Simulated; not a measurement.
# F2S2Y2, a composed functional: a self-consistent calculation at fixed positions

Program: an electronic-structure code (development build), plane waves with its own PAW datasets. The cell is a known structure type with other elements put in, at an estimated volume. It was generated, and needn't be a real material.

## Input

Lengths are in Å, energies in eV and positions fractional. Keys for the starting density, mixing and convergence are left out.

```yaml
crystal:
  lattice:
    - [3.790604, 0.0, 0.0]
    - [0.0, 3.790604, 0.0]
    - [0.0, 0.0, 6.86594]
  atoms:
    - { symbol: F, position: [0.75, 0.25, 0.0] }
    - { symbol: F, position: [0.25, 0.75, 0.0] }
    - { symbol: S, position: [0.25, 0.25, 0.6448] }
    - { symbol: S, position: [0.75, 0.75, 0.3552] }
    - { symbol: "Y", position: [0.25, 0.25, 0.22861] }
    - { symbol: "Y", position: [0.75, 0.75, 0.77139] }
kpoints:
  mp_grid: { grid: [5, 5, 3], shift: [0.5, 0.5, 0.0] }
magnetization:
  spin_polarized: false
scf:
  occupations: { method: fermi_dirac }
  lower_state_search: "off"
hamiltonian:
  pseudopotentials: { kind: paw }
  xc:
    exchange: { pbe: { weight: 1.0, kappa: 0.732, mu: 0.15 } }
    correlation: pbesol
basis:
  ecutwfc: 420
```

## Result

- Free energy: -11022.8432 eV per cell, -1837.1405 eV per atom (its zero depends on the PAW datasets)
- Energy extrapolated to zero smearing: -11022.8432 eV per cell
- Valence electrons: 48
- k-points at the start of the run: 12
- Spin: not polarised

Electrons near each atom are the smooth valence density's integral over a sphere (radii in Å: F 0.96, S 1.32, Y 1.40). The spheres may overlap, only waves up to 11 Å⁻¹ are summed, and the values aren't ionic charges.

| Atom | Electrons |
|---|---|
| F 1 | 6.72 |
| F 2 | 6.72 |
| S 3 | 5.43 |
| S 4 | 5.43 |
| Y 5 | 8.78 |
| Y 6 | 8.78 |

Long-wave Fourier components of the smooth valence density, as its integral over the cell times exp(-iG·r), in electrons:

| h k l | d, Å | Re | Im |
|---|---|---|---|
| 0 0 1 | 6.866 | 9.38 | 0.00 |
| 0 0 2 | 3.433 | -1.65 | 0.00 |
| 0 1 1 | 3.318 | -6.49 | 0.00 |
| 0 1 -1 | 3.318 | 6.49 | 0.00 |
| 1 0 1 | 3.318 | -6.49 | 0.00 |
| 1 0 -1 | 3.318 | 6.49 | 0.00 |
| 1 1 0 | 2.680 | -3.14 | 0.00 |
| 1 -1 0 | 2.680 | 3.14 | 0.00 |
| 0 1 2 | 2.545 | -5.90 | 0.00 |
| 0 1 -2 | 2.545 | 5.90 | 0.00 |
| 1 0 2 | 2.545 | -5.90 | 0.00 |
| 1 0 -2 | 2.545 | 5.90 | 0.00 |
| 1 1 1 | 2.497 | 10.9 | 0.00 |
| 1 1 -1 | 2.497 | 10.9 | 0.00 |

This state isn't known to be the ground state.
